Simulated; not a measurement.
# Nb5Sr2O8, r2SCAN: a self-consistent calculation at fixed positions

Program: an electronic-structure code (development build), plane waves with its own PAW datasets. The cell is a crystal's, with a point defect. It was generated, and needn't be a real material.

## Input

Lengths are in Å, energies in eV and positions fractional. Keys for the starting density, mixing and convergence are left out.

```yaml
crystal:
  lattice:
    - [4.108871, -0.039662, -0.002673]
    - [-0.039662, 4.011522, 0.033493]
    - [-0.007775, 0.097416, 11.759038]
  atoms:
    - { symbol: Nb, position: [0.011888, 0.516856, 0.498585] }
    - { symbol: Nb, position: [0.50541, 0.98767, 0.4918] }
    - { symbol: Nb, position: [0.496189, 0.474962, 0.333149] }
    - { symbol: Nb, position: [0.488314, 0.474938, 0.660215] }
    - { symbol: Nb, position: [0.500642, 0.49406, 0.002475] }
    - { symbol: Sr, position: [0.013801, 0.99133, 0.156951] }
    - { symbol: Sr, position: [0.003344, 0.986859, 0.827899] }
    - { symbol: O, position: [0.974397, 0.001498, 0.499182] }
    - { symbol: O, position: [0.98681, 0.479206, 0.323551] }
    - { symbol: O, position: [0.503638, 0.000693, 0.329762] }
    - { symbol: O, position: [0.010616, 0.493496, 0.680485] }
    - { symbol: O, position: [0.509888, 0.002451, 0.678968] }
    - { symbol: O, position: [0.519569, 0.514246, 0.161262] }
    - { symbol: O, position: [0.521893, 0.500088, 0.837291] }
    - { symbol: O, position: [0.472948, 0.989216, 0.013797] }
kpoints:
  mp_grid: { grid: [5, 5, 2], shift: [0.0, 0.5, 0.5] }
magnetization:
  spin_polarized: false
scf:
  occupations: { method: fermi_dirac, width: 0.0113 }
  lower_state_search: "off"
hamiltonian:
  pseudopotentials: { kind: paw }
  xc: r2scan
basis:
  ecutwfc: 500
```

## Result

- Free energy: -34492.9721 eV per cell, -2299.5315 eV per atom (its zero depends on the PAW datasets)
- Energy extrapolated to zero smearing: -34492.9700 eV per cell
- Valence electrons: 133
- k-points at the start of the run: 25
- Spin: not polarised

Electrons near each atom are the smooth valence density's integral over a sphere (radii in Å: Nb 1.40, Sr 1.40, O 0.95). The spheres may overlap, only waves up to 11 Å⁻¹ are summed, and the values aren't ionic charges.

| Atom | Electrons |
|---|---|
| Nb 1 | 12.11 |
| Nb 2 | 12.30 |
| Nb 3 | 12.17 |
| Nb 4 | 12.06 |
| Nb 5 | 11.99 |
| Sr 6 | 8.05 |
| Sr 7 | 8.03 |
| O 8 | 5.97 |
| O 9 | 5.84 |
| O 10 | 5.96 |
| O 11 | 5.83 |
| O 12 | 5.86 |
| O 13 | 5.85 |
| O 14 | 5.79 |
| O 15 | 5.79 |

Long-wave Fourier components of the smooth valence density, as its integral over the cell times exp(-iG·r), in electrons:

| h k l | d, Å | Re | Im |
|---|---|---|---|
| 0 0 1 | 11.758 | -19.9 | -1.04 |
| 0 0 2 | 5.879 | 7.60 | -0.58 |
| 1 0 0 | 4.108 | -24.6 | -0.07 |
| 0 1 0 | 4.011 | -14.2 | -0.83 |
| 0 0 3 | 3.919 | 5.98 | -5.45 |
| 1 0 -1 | 3.880 | -8.52 | -2.07 |
| 1 0 1 | 3.877 | -7.71 | 0.65 |
| 0 1 1 | 3.815 | 0.83 | 0.74 |
| 0 1 -1 | 3.777 | 1.00 | 1.18 |
| 1 0 -2 | 3.369 | -0.45 | -0.74 |
| 1 0 2 | 3.366 | -3.09 | -0.53 |
| 0 1 2 | 3.339 | 8.57 | 2.56 |
| 0 1 -2 | 3.288 | 7.47 | 2.43 |
| 0 0 4 | 2.939 | 6.43 | -1.50 |

This state isn't known to be the ground state.
